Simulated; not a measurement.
# O6Bi2Ag2, r2SCAN: a self-consistent calculation at fixed positions

Program: an electronic-structure code (development build), plane waves with its own PAW datasets. The cell matches entry 1509237 of the Crystallography Open Database, at 1.044 times its volume per atom.

## Input

Lengths are in Å, energies in eV and positions fractional. Keys for the starting density, mixing and convergence are left out.

```yaml
crystal:
  lattice:
    - [5.721728, 0.0, 0.0]
    - [-2.860864, 4.955162, 0.0]
    - [0.0, -3.303438, 5.449558]
  atoms:
    - { symbol: O, position: [0.5375, 0.479, 0.7815] }
    - { symbol: O, position: [0.3025, 0.84, 0.7815] }
    - { symbol: O, position: [0.9415, 0.244, 0.7815] }
    - { symbol: O, position: [0.4625, 0.521, 0.2185] }
    - { symbol: O, position: [0.6975, 0.16, 0.2185] }
    - { symbol: O, position: [0.0585, 0.756, 0.2185] }
    - { symbol: Bi, position: [0.3404, 0.6808, 0.0212] }
    - { symbol: Bi, position: [0.6596, 0.3192, 0.9788] }
    - { symbol: Ag, position: [0.1312, 0.2624, 0.3936] }
    - { symbol: Ag, position: [0.8688, 0.7376, 0.6064] }
kpoints:
  mp_grid: { grid: [4, 4, 4], shift: [0.0, 0.0, 0.5] }
magnetization:
  spin_polarized: false
scf:
  occupations: { method: fermi_dirac }
  lower_state_search: "off"
hamiltonian:
  pseudopotentials: { kind: paw }
  xc: r2scan
basis:
  ecutwfc: 500
```

## Result

- Free energy: -43432.4501 eV per cell, -4343.2450 eV per atom (its zero depends on the PAW datasets)
- Energy extrapolated to zero smearing: -43432.4313 eV per cell
- Valence electrons: 104
- k-points at the start of the run: 12
- Spin: not polarised

Electrons near each atom are the smooth valence density's integral over a sphere (radii in Å: O 0.95, Bi 1.40, Ag 1.40). The spheres may overlap, only waves up to 11 Å⁻¹ are summed, and the values aren't ionic charges.

| Atom | Electrons |
|---|---|
| O 1 | 5.63 |
| O 2 | 5.63 |
| O 3 | 5.63 |
| O 4 | 5.63 |
| O 5 | 5.63 |
| O 6 | 5.63 |
| Bi 7 | 12.97 |
| Bi 8 | 12.97 |
| Ag 9 | 17.80 |
| Ag 10 | 17.80 |

Long-wave Fourier components of the smooth valence density, as its integral over the cell times exp(-iG·r), in electrons:

| h k l | d, Å | Re | Im |
|---|---|---|---|
| 0 0 1 | 5.450 | 3.82 | 0.00 |
| 0 1 -1 | 4.742 | 5.85 | 0.00 |
| 1 0 0 | 4.742 | 5.85 | 0.00 |
| 1 -1 0 | 4.742 | 5.85 | 0.00 |
| 0 1 0 | 4.237 | -15.4 | 0.00 |
| 1 0 -1 | 4.237 | -15.4 | 0.00 |
| 1 -1 1 | 4.237 | -15.4 | 0.00 |
| 0 1 -2 | 3.153 | -33.8 | 0.00 |
| 1 0 1 | 3.153 | -33.8 | 0.00 |
| 1 -1 -1 | 3.153 | -33.8 | 0.00 |
| 1 1 -1 | 2.861 | 27.3 | 0.00 |
| 1 -2 1 | 2.861 | 27.3 | 0.00 |
| 2 -1 0 | 2.861 | 27.3 | 0.00 |
| 1 0 -2 | 2.729 | -15.7 | 0.00 |

This state isn't known to be the ground state.
